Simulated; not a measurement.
# SiTe, PBE: a self-consistent calculation at fixed positions

Program: an electronic-structure code (development build), plane waves with its own PAW datasets. The cell is a known structure type with other elements put in, then strained and with its atoms displaced. It was generated, and needn't be a real material.

## Input

Lengths are in Å, energies in eV and positions fractional. Keys for the starting density, mixing and convergence are left out.

```yaml
crystal:
  lattice:
    - [-0.055924, 2.906938, 2.875687]
    - [2.815733, -0.038894, 2.858657]
    - [2.846762, 2.920937, -0.069924]
  atoms:
    - { symbol: Si, position: [0.951542, 0.98923, 0.035742] }
    - { symbol: Te, position: [0.259081, 0.271743, 0.257328] }
kpoints:
  mp_grid: { grid: [5, 5, 5], shift: [0.0, 0.0, 0.0] }
magnetization:
  spin_polarized: false
scf:
  occupations: { method: fermi_dirac }
  lower_state_search: "off"
hamiltonian:
  pseudopotentials: { kind: paw }
  xc: pbe
basis:
  ecutwfc: 420
```

## Result

- Free energy: -7613.5168 eV per cell, -3806.7584 eV per atom (its zero depends on the PAW datasets)
- Energy extrapolated to zero smearing: -7613.4941 eV per cell
- Valence electrons: 20
- k-points at the start of the run: 63
- Spin: not polarised

Electrons near each atom are the smooth valence density's integral over a sphere (radii in Å: Si 1.40, Te 1.40). The spheres may overlap, only waves up to 11 Å⁻¹ are summed, and the values aren't ionic charges.

| Atom | Electrons |
|---|---|
| Si 1 | 3.57 |
| Te 2 | 14.36 |

Long-wave Fourier components of the smooth valence density, as its integral over the cell times exp(-iG·r), in electrons:

| h k l | d, Å | Re | Im |
|---|---|---|---|
| 0 0 1 | 3.390 | 0.92 | -10.6 |
| 1 0 0 | 3.369 | 0.76 | -9.82 |
| 0 1 0 | 3.341 | 0.00 | -10.0 |
| 1 1 1 | 3.282 | 3.70 | 9.95 |
| 1 0 1 | 2.933 | -8.14 | 1.02 |
| 1 1 0 | 2.901 | -8.02 | 2.11 |
| 0 1 1 | 2.858 | -7.91 | 1.48 |
| 0 1 -1 | 2.082 | 6.42 | -0.54 |
| 1 0 -1 | 2.067 | 6.36 | -0.02 |
| 1 -1 0 | 2.056 | 6.28 | 0.52 |
| 2 1 1 | 2.044 | 5.98 | -1.77 |
| 1 1 2 | 2.038 | 6.01 | -1.74 |
| 1 2 1 | 2.006 | 5.67 | -2.21 |
| 1 0 2 | 1.772 | 0.63 | 4.98 |

This state isn't known to be the ground state.
